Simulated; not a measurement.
# NaAs2H, PBE: a self-consistent calculation at fixed positions

Program: an electronic-structure code (development build), plane waves with its own PAW datasets. The cell is a known structure type with other elements put in, at an estimated volume. It was generated, and needn't be a real material.

## Input

Lengths are in Å, energies in eV and positions fractional. Keys for the starting density, mixing and convergence are left out.

```yaml
crystal:
  lattice:
    - [0.0, -2.100267, 3.346042]
    - [1.342426, -1.615245, -3.346042]
    - [5.813024, 0.0, 0.0]
  atoms:
    - { symbol: Na, position: [0.0, 0.0, 0.0] }
    - { symbol: As, position: [0.5833, 0.1666, 0.2501] }
    - { symbol: As, position: [0.4167, 0.8334, 0.7499] }
    - { symbol: H, position: [0.5, 0.0, 0.5] }
kpoints:
  mp_grid: { grid: [5, 6, 4], shift: [0.0, 0.5, 0.0] }
magnetization:
  spin_polarized: false
scf:
  occupations: { method: cold, width: 0.0223 }
  lower_state_search: "off"
hamiltonian:
  pseudopotentials: { kind: paw }
  xc: pbe
basis:
  ecutwfc: 420
```

## Result

- Free energy: -11209.8789 eV per cell, -2802.4697 eV per atom (its zero depends on the PAW datasets)
- Energy extrapolated to zero smearing: -11209.8788 eV per cell
- Valence electrons: 40
- k-points at the start of the run: 60
- Spin: not polarised

Electrons near each atom are the smooth valence density's integral over a sphere (radii in Å: Na 1.40, As 1.40, H 0.66). The spheres may overlap, only waves up to 11 Å⁻¹ are summed, and the values aren't ionic charges.

| Atom | Electrons |
|---|---|
| Na 1 | 8.69 |
| As 2 | 14.23 |
| As 3 | 14.23 |
| H 4 | 1.09 |

Long-wave Fourier components of the smooth valence density, as its integral over the cell times exp(-iG·r), in electrons:

| h k l | d, Å | Re | Im |
|---|---|---|---|
| 0 0 1 | 5.347 | 7.06 | 0.00 |
| 1 0 0 | 3.346 | -12.3 | 0.00 |
| 0 1 1 | 3.346 | -12.2 | 0.00 |
| 1 -1 0 | 3.346 | -12.3 | 0.00 |
| 0 1 0 | 3.147 | 17.7 | 0.00 |
| 1 0 1 | 3.147 | 17.7 | 0.00 |
| 1 -1 -1 | 3.147 | 17.7 | 0.00 |
| 0 0 2 | 2.673 | -11.8 | 0.00 |
| 1 0 -1 | 2.603 | -2.20 | 0.00 |
| 0 1 2 | 2.603 | -2.20 | 0.00 |
| 1 -1 1 | 2.603 | -2.20 | 0.00 |
| 0 1 -1 | 2.340 | 19.7 | 0.00 |
| 1 0 2 | 2.340 | 19.8 | 0.00 |
| 1 -1 -2 | 2.340 | 19.8 | 0.00 |

This state isn't known to be the ground state.
